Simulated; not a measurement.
# NiF2Cd2, a composed functional: a self-consistent calculation at fixed positions

Program: an electronic-structure code (development build), plane waves with its own PAW datasets. The cell is a known structure type with other elements put in, then strained and with its atoms displaced. It was generated, and needn't be a real material.

## Input

Lengths are in Å, energies in eV and positions fractional. Keys for the starting density, mixing and convergence are left out.

```yaml
crystal:
  lattice:
    - [-0.029732, 2.943306, -0.046527]
    - [2.862555, -1.497402, 0.062108]
    - [-1.087658, 1.608418, -8.764054]
  atoms:
    - { symbol: Ni, position: [0.005772, 0.034912, 0.003182], spin: 2.0 }
    - { symbol: F, position: [0.382442, 0.635321, 0.870657] }
    - { symbol: F, position: [0.614448, 0.347665, 0.127855] }
    - { symbol: Cd, position: [0.793667, 0.226695, 0.638406] }
    - { symbol: Cd, position: [0.213594, 0.775651, 0.35643] }
kpoints:
  mp_grid: { grid: [4, 4, 1], shift: [0, 0, 0] }
magnetization:
  spin_polarized: true
scf:
  occupations: { method: fermi_dirac }
hamiltonian:
  pseudopotentials: { kind: paw }
  xc:
    exchange: pbe
    correlation: pbe
    exx: { coeff: 0.461, omega: 0.332 }
basis:
  ecutwfc: 420
```

## Result

The hybrid ran on the mesh above. Its free energy and density were then corrected to a 7×6×2 mesh, by adding the change that a PBE run showed between the two meshes.

- Free energy: -23975.4724 eV per cell, -4795.0945 eV per atom (its zero depends on the PAW datasets)
- Valence electrons: 72
- k-points at the start of the run: 10
- Spin: collinear
- Total spin moment of the cell: about 1.6 μB

Electrons near each atom are the smooth valence density's integral over a sphere (radii in Å: Ni 1.38, F 0.96, Cd 1.40). The spheres may overlap, only waves up to 11 Å⁻¹ are summed, and the values aren't ionic charges. The spin moments are the program's own, from other spheres that don't overlap.

| Atom | Electrons | Spin moment, μB |
|---|---|---|
| Ni 1 | 17.33 | 1.60 |
| F 2 | 6.78 | 0.05 |
| F 3 | 6.81 | 0.05 |
| Cd 4 | 18.73 | -0.02 |
| Cd 5 | 18.72 | -0.02 |

Long-wave Fourier components of the smooth valence density, as its integral over the cell times exp(-iG·r), in electrons:

| h k l | d, Å | Re | Im |
|---|---|---|---|
| 0 0 1 | 8.722 | 2.60 | -0.69 |
| 0 0 2 | 4.361 | 8.32 | -0.82 |
| 0 0 3 | 2.907 | 28.5 | 0.23 |
| 0 1 0 | 2.821 | 10.2 | -3.23 |
| 0 1 -1 | 2.797 | -7.81 | -1.98 |
| 1 -1 1 | 2.631 | 11.4 | 2.37 |
| 0 1 1 | 2.584 | 18.2 | -3.42 |
| 1 0 0 | 2.578 | 11.0 | -0.66 |
| 1 -1 0 | 2.562 | -10.3 | 2.64 |
| 1 0 1 | 2.551 | -9.48 | -0.56 |
| 0 1 -2 | 2.530 | 42.3 | -2.73 |
| 1 -1 2 | 2.477 | 15.6 | 2.31 |
| 1 0 -1 | 2.400 | 15.8 | -0.76 |
| 1 0 2 | 2.337 | 38.0 | -0.59 |

This state isn't known to be the ground state.
